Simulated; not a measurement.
# Ru4Sn2Mo4, a composed functional: a self-consistent calculation at fixed positions

Program: an electronic-structure code (development build), plane waves with its own PAW datasets. The cell is a known structure type with other elements put in, at an estimated volume. It was generated, and needn't be a real material.

## Input

Lengths are in Å, energies in eV and positions fractional. Keys for the starting density, mixing and convergence are left out.

```yaml
crystal:
  lattice:
    - [7.19219618, 0.0, 0.0]
    - [0.0, 7.19219618, 0.0]
    - [0.0, 0.0, 3.47553061]
  atoms:
    - { symbol: Ru, position: [0.374, 0.874, 0.0] }
    - { symbol: Ru, position: [0.126, 0.374, 0.0] }
    - { symbol: Ru, position: [0.626, 0.126, 0.0] }
    - { symbol: Ru, position: [0.874, 0.626, 0.0] }
    - { symbol: Sn, position: [0.0, 0.0, 0.0] }
    - { symbol: Sn, position: [0.5, 0.5, 0.0] }
    - { symbol: Mo, position: [0.169, 0.669, 0.5] }
    - { symbol: Mo, position: [0.331, 0.169, 0.5] }
    - { symbol: Mo, position: [0.831, 0.331, 0.5] }
    - { symbol: Mo, position: [0.669, 0.831, 0.5] }
kpoints:
  mp_grid: { grid: [3, 3, 5], shift: [0.0, 0.0, 0.5] }
magnetization:
  spin_polarized: false
scf:
  occupations: { method: fermi_dirac }
  lower_state_search: "off"
hamiltonian:
  pseudopotentials: { kind: paw }
  xc: { exchange: { slater: 0.66, rpbe: 0.34 }, correlation: pbe }
basis:
  ecutwfc: 420
```

## Result

- Free energy: -54272.7090 eV per cell, -5427.2709 eV per atom (its zero depends on the PAW datasets)
- Energy extrapolated to zero smearing: -54272.5083 eV per cell
- Valence electrons: 148
- k-points at the start of the run: 9
- Spin: not polarised

Electrons near each atom are the smooth valence density's integral over a sphere (radii in Å: Ru 1.40, Sn 1.40, Mo 1.40). The spheres may overlap, only waves up to 11 Å⁻¹ are summed, and the values aren't ionic charges.

| Atom | Electrons |
|---|---|
| Ru 1 | 15.26 |
| Ru 2 | 15.26 |
| Ru 3 | 15.26 |
| Ru 4 | 15.26 |
| Sn 5 | 12.28 |
| Sn 6 | 12.28 |
| Mo 7 | 12.45 |
| Mo 8 | 12.45 |
| Mo 9 | 12.45 |
| Mo 10 | 12.45 |

Long-wave Fourier components of the smooth valence density, as its integral over the cell times exp(-iG·r), in electrons:

| h k l | d, Å | Re | Im |
|---|---|---|---|
| 1 1 0 | 5.086 | -14.3 | 0.00 |
| 1 -1 0 | 5.086 | -14.3 | 0.00 |
| 0 2 0 | 3.596 | -0.83 | 0.00 |
| 2 0 0 | 3.596 | -0.83 | 0.00 |
| 0 0 1 | 3.475 | 26.6 | 0.00 |
| 1 2 0 | 3.216 | 4.78 | 0.00 |
| 1 -2 0 | 3.216 | -4.78 | 0.00 |
| 2 1 0 | 3.216 | -4.78 | 0.00 |
| 2 -1 0 | 3.216 | 4.78 | 0.00 |
| 1 1 1 | 2.869 | 4.33 | 0.00 |
| 1 1 -1 | 2.869 | 4.33 | 0.00 |
| 1 -1 1 | 2.869 | 4.33 | 0.00 |
| 1 -1 -1 | 2.869 | 4.33 | 0.00 |
| 2 2 0 | 2.543 | 20.6 | 0.00 |

This state isn't known to be the ground state.
